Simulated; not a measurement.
# CoH2, PBE: a self-consistent calculation at fixed positions

Program: an electronic-structure code (development build), plane waves with its own PAW datasets. The system is an isolated atom, molecule or cluster in a periodic box.

## Input

Lengths are in Å, energies in eV and positions fractional. Keys for the starting density, mixing and convergence are left out.

```yaml
crystal:
  lattice:
    - [12.449795, 0.0, 0.0]
    - [0.0, 12.449795, 0.0]
    - [0.0, 0.0, 12.449795]
  atoms:
    - { symbol: Co, position: [0.5, 0.5, 0.5] }
    - { symbol: H, position: [0.596539113, 0.5, 0.566972129] }
    - { symbol: H, position: [0.403460887, 0.5, 0.566972129] }
kpoints:
  mp_grid: { grid: [1, 1, 1], shift: [0.0, 0.0, 0.0] }
magnetization:
  spin_polarized: false
scf:
  occupations: { method: fermi_dirac }
  lower_state_search: "off"
hamiltonian:
  pseudopotentials: { kind: paw }
  xc: pbe
total_charge: -1
basis:
  ecutwfc: 420
```

## Result

- Free energy: -5155.2902 eV per cell, -1718.4301 eV per atom (its zero depends on the PAW datasets)
- Energy extrapolated to zero smearing: -5155.1511 eV per cell
- Valence electrons: 20
- k-points at the start of the run: 1
- Spin: not polarised

Electrons near each atom are the smooth valence density's integral over a sphere (radii in Å: Co 1.39, H 0.66). The spheres may overlap, only waves up to 11 Å⁻¹ are summed, and the values aren't ionic charges.

| Atom | Electrons |
|---|---|
| Co 1 | 16.60 |
| H 2 | 0.70 |
| H 3 | 0.70 |

Long-wave Fourier components of the smooth valence density, as its integral over the cell times exp(-iG·r), in electrons:

| h k l | d, Å | Re | Im |
|---|---|---|---|
| 0 0 1 | 12.450 | -18.9 | 0.92 |
| 0 1 0 | 12.450 | -19.1 | 0.00 |
| 1 0 0 | 12.450 | -18.7 | 0.00 |
| 0 1 1 | 8.803 | 18.5 | -0.96 |
| 0 1 -1 | 8.803 | 18.5 | 0.96 |
| 1 0 1 | 8.803 | 18.2 | -0.77 |
| 1 0 -1 | 8.803 | 18.2 | 0.77 |
| 1 1 0 | 8.803 | 18.3 | 0.00 |
| 1 -1 0 | 8.803 | 18.3 | 0.00 |
| 1 1 1 | 7.188 | -17.7 | 0.76 |
| 1 1 -1 | 7.188 | -17.7 | -0.76 |
| 1 -1 1 | 7.188 | -17.7 | 0.76 |
| 1 -1 -1 | 7.188 | -17.7 | -0.76 |
| 0 0 2 | 6.225 | 17.2 | -1.65 |

This state isn't known to be the ground state.
